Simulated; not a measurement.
# Bi4O6, ωPBEh: a self-consistent calculation at fixed positions

Program: an electronic-structure code (development build), plane waves with its own PAW datasets. The cell is strained, with displaced atoms. It was generated, and needn't be a real material.

## Input

Lengths are in Å, energies in eV and positions fractional. Keys for the starting density, mixing and convergence are left out.

```yaml
crystal:
  lattice:
    - [5.518866, 0.129157, 0.015155]
    - [0.129157, 5.630907, 0.021985]
    - [0.015155, 0.021985, 5.355744]
  atoms:
    - { symbol: Bi, position: [0.490831, 0.51043, 0.502765] }
    - { symbol: Bi, position: [0.498417, 0.999484, 0.010318] }
    - { symbol: Bi, position: [0.000862, 0.001531, 0.498764] }
    - { symbol: Bi, position: [0.99323, 0.502092, 0.006324] }
    - { symbol: O, position: [0.243866, 0.756411, 0.750277] }
    - { symbol: O, position: [0.248504, 0.749416, 0.241152] }
    - { symbol: O, position: [0.758786, 0.253924, 0.744465] }
    - { symbol: O, position: [0.249984, 0.249671, 0.759547] }
    - { symbol: O, position: [0.744046, 0.249178, 0.254824] }
    - { symbol: O, position: [0.740486, 0.743776, 0.246264] }
kpoints:
  mp_grid: { grid: [2, 2, 2], shift: [0, 0, 0] }
magnetization:
  spin_polarized: false
scf:
  occupations: { method: fermi_dirac }
hamiltonian:
  pseudopotentials: { kind: paw }
  xc: wpbeh
basis:
  ecutwfc: 420
```

## Result

The hybrid ran on the mesh above. Its free energy and density were then corrected to a 3×3×4 mesh, by adding the change that a PBE run showed between the two meshes.

- Free energy: -52947.7372 eV per cell, -5294.7737 eV per atom (its zero depends on the PAW datasets)
- Valence electrons: 96
- k-points at the start of the run: 8
- Spin: not polarised

Electrons near each atom are the smooth valence density's integral over a sphere (radii in Å: Bi 1.40, O 0.95). The spheres may overlap, only waves up to 11 Å⁻¹ are summed, and the values aren't ionic charges.

| Atom | Electrons |
|---|---|
| Bi 1 | 12.59 |
| Bi 2 | 12.57 |
| Bi 3 | 12.58 |
| Bi 4 | 12.57 |
| O 5 | 5.65 |
| O 6 | 5.66 |
| O 7 | 5.63 |
| O 8 | 5.63 |
| O 9 | 5.64 |
| O 10 | 5.67 |

Long-wave Fourier components of the smooth valence density, as its integral over the cell times exp(-iG·r), in electrons:

| h k l | d, Å | Re | Im |
|---|---|---|---|
| 0 1 0 | 5.626 | -0.09 | 0.81 |
| 1 0 0 | 5.514 | 0.04 | -0.37 |
| 0 0 1 | 5.356 | 0.41 | -1.08 |
| 1 1 0 | 4.033 | 10.7 | -1.31 |
| 0 1 1 | 3.894 | 10.5 | -0.16 |
| 0 1 -1 | 3.864 | -10.5 | 0.26 |
| 1 0 1 | 3.852 | 10.5 | 1.02 |
| 1 -1 0 | 3.850 | -10.5 | 0.26 |
| 1 0 -1 | 3.832 | -10.5 | -0.81 |
| 1 1 1 | 3.236 | -34.0 | 0.76 |
| 1 1 -1 | 3.207 | -34.0 | -1.06 |
| 1 -1 -1 | 3.129 | -32.3 | -2.42 |
| 1 -1 1 | 3.124 | -32.0 | -0.61 |
| 0 2 0 | 2.813 | 3.10 | -1.11 |

This state isn't known to be the ground state.
